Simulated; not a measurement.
# Si2Bi6, LDA: a self-consistent calculation at fixed positions

Program: an electronic-structure code (development build), plane waves with its own PAW datasets. The cell is a known structure type with other elements put in, at an estimated volume. It was generated, and needn't be a real material.

## Input

Lengths are in Å, energies in eV and positions fractional. Keys for the starting density, mixing and convergence are left out.

```yaml
crystal:
  lattice:
    - [6.009706, 0.0, 0.0]
    - [0.0, 6.009706, 0.0]
    - [0.0, 0.0, 6.009706]
  atoms:
    - { symbol: Si, position: [0.0, 0.0, 0.0] }
    - { symbol: Si, position: [0.5, 0.5, 0.5] }
    - { symbol: Bi, position: [0.25, 0.0, 0.5] }
    - { symbol: Bi, position: [0.5, 0.75, 0.0] }
    - { symbol: Bi, position: [0.75, 0.0, 0.5] }
    - { symbol: Bi, position: [0.5, 0.25, 0.0] }
    - { symbol: Bi, position: [0.0, 0.5, 0.75] }
    - { symbol: Bi, position: [0.0, 0.5, 0.25] }
kpoints:
  mp_grid: { grid: [3, 3, 3], shift: [0.0, 0.0, 0.0] }
magnetization:
  spin_polarized: false
scf:
  occupations: { method: fermi_dirac }
  lower_state_search: "off"
hamiltonian:
  pseudopotentials: { kind: paw }
  xc: lda
basis:
  ecutwfc: 420
```

## Result

- Free energy: -73728.4918 eV per cell, -9216.0615 eV per atom (its zero depends on the PAW datasets)
- Energy extrapolated to zero smearing: -73728.3953 eV per cell
- Valence electrons: 98
- k-points at the start of the run: 4
- Spin: not polarised

Electrons near each atom are the smooth valence density's integral over a sphere (radii in Å: Si 1.40, Bi 1.40). The spheres may overlap, only waves up to 11 Å⁻¹ are summed, and the values aren't ionic charges.

| Atom | Electrons |
|---|---|
| Si 1 | 2.81 |
| Si 2 | 2.81 |
| Bi 3 | 12.81 |
| Bi 4 | 12.81 |
| Bi 5 | 12.81 |
| Bi 6 | 12.81 |
| Bi 7 | 12.81 |
| Bi 8 | 12.81 |

Long-wave Fourier components of the smooth valence density, as its integral over the cell times exp(-iG·r), in electrons:

| h k l | d, Å | Re | Im |
|---|---|---|---|
| 0 1 1 | 4.250 | -17.0 | 0.00 |
| 0 1 -1 | 4.250 | -17.0 | 0.00 |
| 1 0 1 | 4.250 | -17.0 | 0.00 |
| 1 0 -1 | 4.250 | -17.0 | 0.00 |
| 1 1 0 | 4.250 | -17.0 | 0.00 |
| 1 -1 0 | 4.250 | -17.0 | 0.00 |
| 0 0 2 | 3.005 | 17.8 | 0.00 |
| 0 2 0 | 3.005 | 17.8 | 0.00 |
| 2 0 0 | 3.005 | 17.8 | 0.00 |
| 0 1 2 | 2.688 | 27.6 | 0.00 |
| 0 1 -2 | 2.688 | 27.6 | 0.00 |
| 0 2 1 | 2.688 | -27.6 | 0.00 |
| 0 2 -1 | 2.688 | -27.6 | 0.00 |
| 1 0 2 | 2.688 | -27.6 | 0.00 |

This state isn't known to be the ground state.
